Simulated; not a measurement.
# SiCs2F6, HSE06: a self-consistent calculation at fixed positions

Program: an electronic-structure code (development build), plane waves with its own PAW datasets. The cell is a known structure type with other elements put in, at an estimated volume. It was generated, and needn't be a real material.

## Input

Lengths are in Å, energies in eV and positions fractional. Keys for the starting density, mixing and convergence are left out.

```yaml
crystal:
  lattice:
    - [0.0, 4.4941, 4.4941]
    - [4.4941, 0.0, 4.4941]
    - [4.4941, 4.4941, 0.0]
  atoms:
    - { symbol: Si, position: [0.0, 0.0, 0.0] }
    - { symbol: Cs, position: [0.25, 0.25, 0.25] }
    - { symbol: Cs, position: [0.75, 0.75, 0.75] }
    - { symbol: F, position: [0.8, 0.2, 0.2] }
    - { symbol: F, position: [0.2, 0.8, 0.2] }
    - { symbol: F, position: [0.2, 0.8, 0.8] }
    - { symbol: F, position: [0.8, 0.2, 0.8] }
    - { symbol: F, position: [0.2, 0.2, 0.8] }
    - { symbol: F, position: [0.8, 0.8, 0.2] }
kpoints:
  mp_grid: { grid: [2, 2, 2], shift: [0, 0, 0] }
magnetization:
  spin_polarized: false
scf:
  occupations: { method: fermi_dirac }
hamiltonian:
  pseudopotentials: { kind: paw }
  xc: hse06
basis:
  ecutwfc: 420
```

## Result

The hybrid ran on the mesh above. Its free energy and density were then corrected to a 4×4×4 mesh, by adding the change that a PBE run showed between the two meshes.

- Free energy: -16848.2361 eV per cell, -1872.0262 eV per atom (its zero depends on the PAW datasets)
- Valence electrons: 64
- k-points at the start of the run: 3
- Spin: not polarised

Electrons near each atom are the smooth valence density's integral over a sphere (radii in Å: Si 1.40, Cs 1.40, F 0.96). The spheres may overlap, only waves up to 11 Å⁻¹ are summed, and the values aren't ionic charges.

| Atom | Electrons |
|---|---|
| Si 1 | 5.71 |
| Cs 2 | 6.70 |
| Cs 3 | 6.70 |
| F 4 | 6.77 |
| F 5 | 6.77 |
| F 6 | 6.77 |
| F 7 | 6.77 |
| F 8 | 6.77 |
| F 9 | 6.77 |

Long-wave Fourier components of the smooth valence density, as its integral over the cell times exp(-iG·r), in electrons:

| h k l | d, Å | Re | Im |
|---|---|---|---|
| 0 0 1 | 5.189 | 14.3 | 0.00 |
| 0 1 0 | 5.189 | 14.3 | 0.00 |
| 1 0 0 | 5.189 | 14.3 | 0.00 |
| 1 1 1 | 5.189 | 14.3 | 0.00 |
| 0 1 1 | 4.494 | 6.46 | 0.00 |
| 1 0 1 | 4.494 | 6.46 | 0.00 |
| 1 1 0 | 4.494 | 6.46 | 0.00 |
| 1 2 1 | 3.178 | 0.61 | 0.00 |
| 2 1 1 | 3.178 | 0.61 | 0.00 |
| 0 1 -1 | 3.178 | 0.61 | 0.00 |
| 1 0 -1 | 3.178 | 0.61 | 0.00 |
| 1 1 2 | 3.178 | 0.61 | 0.00 |
| 1 -1 0 | 3.178 | 0.61 | 0.00 |
| 0 1 2 | 2.710 | -1.46 | 0.00 |

This state isn't known to be the ground state.
